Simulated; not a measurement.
# SnTiCo2, r2SCAN: a self-consistent calculation at fixed positions

Program: an electronic-structure code (development build), plane waves with its own PAW datasets. The cell matches entry 1524614 of the Crystallography Open Database, at 0.992 times its volume per atom.

## Input

Lengths are in Å, energies in eV and positions fractional. Keys for the starting density, mixing and convergence are left out.

```yaml
crystal:
  lattice:
    - [0.0, 3.022267, 3.022267]
    - [3.022267, 0.0, 3.022267]
    - [3.022267, 3.022267, 0.0]
  atoms:
    - { symbol: Sn, position: [0.0, 0.0, 0.0] }
    - { symbol: Ti, position: [0.5, 0.5, 0.5] }
    - { symbol: Co, position: [0.25, 0.25, 0.25] }
    - { symbol: Co, position: [0.75, 0.75, 0.75] }
kpoints:
  mp_grid: { grid: [5, 5, 5], shift: [0.0, 0.0, 0.0] }
magnetization:
  spin_polarized: false
scf:
  occupations: { method: fermi_dirac }
  lower_state_search: "off"
hamiltonian:
  pseudopotentials: { kind: paw }
  xc: r2scan
basis:
  ecutwfc: 500
```

## Result

- Free energy: -18806.9561 eV per cell, -4701.7390 eV per atom (its zero depends on the PAW datasets)
- Energy extrapolated to zero smearing: -18806.8714 eV per cell
- Valence electrons: 60
- k-points at the start of the run: 10
- Spin: not polarised

Electrons near each atom are the smooth valence density's integral over a sphere (radii in Å: Sn 1.40, Ti 1.40, Co 1.39). The spheres may overlap, only waves up to 11 Å⁻¹ are summed, and the values aren't ionic charges.

| Atom | Electrons |
|---|---|
| Sn 1 | 12.70 |
| Ti 2 | 11.11 |
| Co 3 | 16.92 |
| Co 4 | 16.92 |

Long-wave Fourier components of the smooth valence density, as its integral over the cell times exp(-iG·r), in electrons:

| h k l | d, Å | Re | Im |
|---|---|---|---|
| 1 1 1 | 3.490 | 1.07 | 0.00 |
| 0 0 1 | 3.490 | 1.07 | 0.00 |
| 0 1 0 | 3.490 | 1.07 | 0.00 |
| 1 0 0 | 3.490 | 1.07 | 0.00 |
| 0 1 1 | 3.022 | -9.91 | 0.00 |
| 1 0 1 | 3.022 | -9.91 | 0.00 |
| 1 1 0 | 3.022 | -9.91 | 0.00 |
| 1 2 1 | 2.137 | 31.1 | 0.00 |
| 2 1 1 | 2.137 | 31.1 | 0.00 |
| 0 1 -1 | 2.137 | 31.1 | 0.00 |
| 1 0 -1 | 2.137 | 31.1 | 0.00 |
| 1 1 2 | 2.137 | 31.1 | 0.00 |
| 1 -1 0 | 2.137 | 31.1 | 0.00 |
| 0 1 2 | 1.823 | 0.38 | 0.00 |

This state isn't known to be the ground state.
